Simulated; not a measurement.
# Ca, PBE: a self-consistent calculation at fixed positions

Program: an electronic-structure code (development build), plane waves with its own PAW datasets. The system is an isolated atom, molecule or cluster in a periodic box.

## Input

Lengths are in Å, energies in eV and positions fractional. Keys for the starting density, mixing and convergence are left out.

```yaml
crystal:
  lattice:
    - [6.820747, 0.0, 0.0]
    - [0.0, 9.046624, 0.0]
    - [0.0, 0.0, 5.956831]
  atoms:
    - { symbol: Ca, position: [0.318446, 0.261814, 0.317927] }
kpoints:
  mp_grid: { grid: [1, 1, 1], shift: [0.0, 0.0, 0.0] }
magnetization:
  spin_polarized: false
scf:
  occupations: { method: fermi_dirac }
  lower_state_search: "off"
hamiltonian:
  pseudopotentials: { kind: paw }
  xc: pbe
basis:
  ecutwfc: 420
```

## Result

- Free energy: -1815.7927 eV per cell, -1815.7927 eV per atom (its zero depends on the PAW datasets)
- Energy extrapolated to zero smearing: -1815.7924 eV per cell
- Valence electrons: 10
- k-points at the start of the run: 1
- Spin: not polarised

Electrons near each atom are the smooth valence density's integral over a sphere (radii in Å: Ca 1.40). The spheres may overlap, only waves up to 11 Å⁻¹ are summed, and the values aren't ionic charges.

| Atom | Electrons |
|---|---|
| Ca 1 | 8.16 |

Long-wave Fourier components of the smooth valence density, as its integral over the cell times exp(-iG·r), in electrons:

| h k l | d, Å | Re | Im |
|---|---|---|---|
| 0 1 0 | 9.047 | -0.67 | -8.99 |
| 1 0 0 | 6.821 | -3.45 | -7.53 |
| 0 0 1 | 5.957 | -3.23 | -7.09 |
| 1 1 0 | 5.446 | -6.75 | 3.73 |
| 1 -1 0 | 5.446 | 7.23 | -2.69 |
| 0 1 1 | 4.975 | -6.43 | 3.52 |
| 0 1 -1 | 4.975 | 6.87 | 2.53 |
| 0 2 0 | 4.523 | -7.14 | 1.07 |
| 1 0 1 | 4.487 | -4.57 | 5.27 |
| 1 0 -1 | 4.487 | 6.97 | -0.02 |
| 1 1 1 | 4.019 | 5.32 | 3.96 |
| 1 1 -1 | 4.019 | -0.51 | -6.61 |
| 1 -1 1 | 4.019 | -4.67 | -4.70 |
| 1 -1 -1 | 4.019 | -0.47 | 6.61 |

This state isn't known to be the ground state.
